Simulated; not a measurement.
# SrF6Cr, PBE +U: a self-consistent calculation at fixed positions

Program: an electronic-structure code (development build), plane waves with its own PAW datasets. The cell is strained, with displaced atoms. It was generated, and needn't be a real material.

## Input

Lengths are in Å, energies in eV and positions fractional. Keys for the starting density, mixing and convergence are left out.

```yaml
crystal:
  lattice:
    - [3.629609, 2.096203, 2.336884]
    - [-3.629485, 2.095453, 2.337363]
    - [-0.000587, -4.193187, 2.338497]
  atoms:
    - { symbol: Sr, position: [0.499318, 0.492356, 0.520462] }
    - { symbol: F, position: [0.29017, 0.879163, 0.279744] }
    - { symbol: F, position: [0.232947, 0.234981, 0.87817] }
    - { symbol: F, position: [0.874783, 0.283905, 0.267526] }
    - { symbol: F, position: [0.713244, 0.14182, 0.745983] }
    - { symbol: F, position: [0.127494, 0.722868, 0.75825] }
    - { symbol: F, position: [0.724796, 0.741434, 0.127047] }
    - { symbol: Cr, position: [0.041655, 0.969187, 0.012399] }
kpoints:
  mp_grid: { grid: [4, 4, 4], shift: [0.5, 0.5, 0.5] }
magnetization:
  spin_polarized: true
scf:
  occupations: { method: methfessel_paxton, width: 0.1885 }
hamiltonian:
  pseudopotentials: { kind: paw }
  xc: pbe
  hubbard:
    projectors: all-electron-ortho-atomic
    sites: [{ species: Cr, l: d, u_eff: 1.02 }]
basis:
  ecutwfc: 420
```

## Result

- Free energy: -11777.0034 eV per cell, -1472.1254 eV per atom (its zero depends on the PAW datasets)
- Energy extrapolated to zero smearing: -11777.0073 eV per cell
- Valence electrons: 66
- k-points at the start of the run: 32
- Spin: collinear
- Total spin moment of the cell: about 2.0 μB

Electrons near each atom are the smooth valence density's integral over a sphere (radii in Å: Sr 1.40, F 0.96, Cr 1.40). The spheres may overlap, only waves up to 11 Å⁻¹ are summed, and the values aren't ionic charges. The spin moments are the program's own, from other spheres that don't overlap.

| Atom | Electrons | Spin moment, μB |
|---|---|---|
| Sr 1 | 7.95 | 0.00 |
| F 2 | 6.73 | 0.03 |
| F 3 | 6.74 | 0.00 |
| F 4 | 6.66 | -0.01 |
| F 5 | 6.67 | -0.02 |
| F 6 | 6.77 | 0.04 |
| F 7 | 6.67 | -0.02 |
| Cr 8 | 15.06 | 1.52 |

Eigenvalues of the Hubbard occupation matrices (spin up; spin down):

- Cr 8 3d: 0.32 0.33 0.35 0.97 0.97; 0.16 0.17 0.22 0.28 0.29

Long-wave Fourier components of the smooth valence density, as its integral over the cell times exp(-iG·r), in electrons:

| h k l | d, Å | Re | Im |
|---|---|---|---|
| 0 0 1 | 4.683 | 11.8 | -0.05 |
| 0 1 0 | 4.681 | 10.8 | 1.18 |
| 1 0 0 | 4.681 | 9.70 | -2.75 |
| 1 0 -1 | 3.631 | 10.0 | -2.09 |
| 0 1 -1 | 3.630 | 9.18 | 3.49 |
| 1 -1 0 | 3.630 | 6.01 | -4.63 |
| 0 1 1 | 3.063 | 18.3 | 1.29 |
| 1 0 1 | 3.062 | 18.2 | -2.59 |
| 1 1 0 | 3.062 | 15.5 | -3.32 |
| 1 -1 -1 | 2.869 | 11.5 | -2.82 |
| 1 1 -1 | 2.869 | 14.0 | -1.95 |
| 1 -1 1 | 2.869 | 13.2 | -3.82 |
| 0 0 2 | 2.341 | -7.31 | 0.95 |
| 0 2 0 | 2.340 | -8.12 | 2.29 |

This state isn't known to be the ground state.
